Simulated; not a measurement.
# Lu2K4, r2SCAN: a self-consistent calculation at fixed positions

Program: an electronic-structure code (development build), plane waves with its own PAW datasets. The cell is a known structure type with other elements put in, at an estimated volume, with no exact symmetry. It was generated, and needn't be a real material.

## Input

Lengths are in Å, energies in eV and positions fractional. Keys for the starting density, mixing and convergence are left out.

```yaml
crystal:
  lattice:
    - [-0.03135361, 4.69372287, 4.70905698]
    - [4.69368479, -0.0214445, 4.69914687]
    - [4.6285697, 4.61869867, 0.04367059]
  atoms:
    - { symbol: Lu, position: [0.014308, 0.02166, 0.981854] }
    - { symbol: Lu, position: [0.239893, 0.244589, 0.244577] }
    - { symbol: K, position: [0.650371, 0.630347, 0.605075] }
    - { symbol: K, position: [0.131736, 0.59678, 0.647297] }
    - { symbol: K, position: [0.615646, 0.631223, 0.125605] }
    - { symbol: K, position: [0.626481, 0.122939, 0.62436] }
kpoints:
  mp_grid: { grid: [4, 4, 4], shift: [0.0, 0.5, 0.0] }
magnetization:
  spin_polarized: false
scf:
  occupations: { method: fermi_dirac }
  lower_state_search: "off"
hamiltonian:
  pseudopotentials: { kind: paw }
  xc: r2scan
basis:
  ecutwfc: 500
```

## Result

- Free energy: -35651.4434 eV per cell, -5941.9072 eV per atom (its zero depends on the PAW datasets)
- Energy extrapolated to zero smearing: -35651.3064 eV per cell
- Valence electrons: 86
- k-points at the start of the run: 32
- Spin: not polarised

Electrons near each atom are the smooth valence density's integral over a sphere (radii in Å: Lu 1.40, K 1.40). The spheres may overlap, only waves up to 11 Å⁻¹ are summed, and the values aren't ionic charges.

| Atom | Electrons |
|---|---|
| Lu 1 | 22.66 |
| Lu 2 | 22.65 |
| K 3 | 7.92 |
| K 4 | 7.93 |
| K 5 | 7.93 |
| K 6 | 7.94 |

Long-wave Fourier components of the smooth valence density, as its integral over the cell times exp(-iG·r), in electrons:

| h k l | d, Å | Re | Im |
|---|---|---|---|
| 1 0 0 | 5.443 | 13.4 | -13.3 |
| 0 1 0 | 5.428 | 11.8 | -15.2 |
| 1 1 1 | 5.395 | 9.07 | 8.57 |
| 0 0 1 | 5.328 | 12.3 | -9.20 |
| 1 1 0 | 4.682 | -2.49 | -6.65 |
| 0 1 1 | 4.676 | 1.07 | -1.85 |
| 1 0 1 | 4.666 | 0.67 | -1.65 |
| 1 -1 0 | 3.338 | 36.0 | 2.50 |
| 2 1 1 | 3.324 | 35.3 | 1.73 |
| 1 2 1 | 3.321 | 35.0 | -0.23 |
| 1 0 -1 | 3.296 | 35.1 | -5.49 |
| 0 1 -1 | 3.286 | 34.8 | -3.51 |
| 1 1 2 | 3.269 | 35.2 | 1.93 |
| 0 2 1 | 2.838 | 20.0 | 21.8 |

This state isn't known to be the ground state.
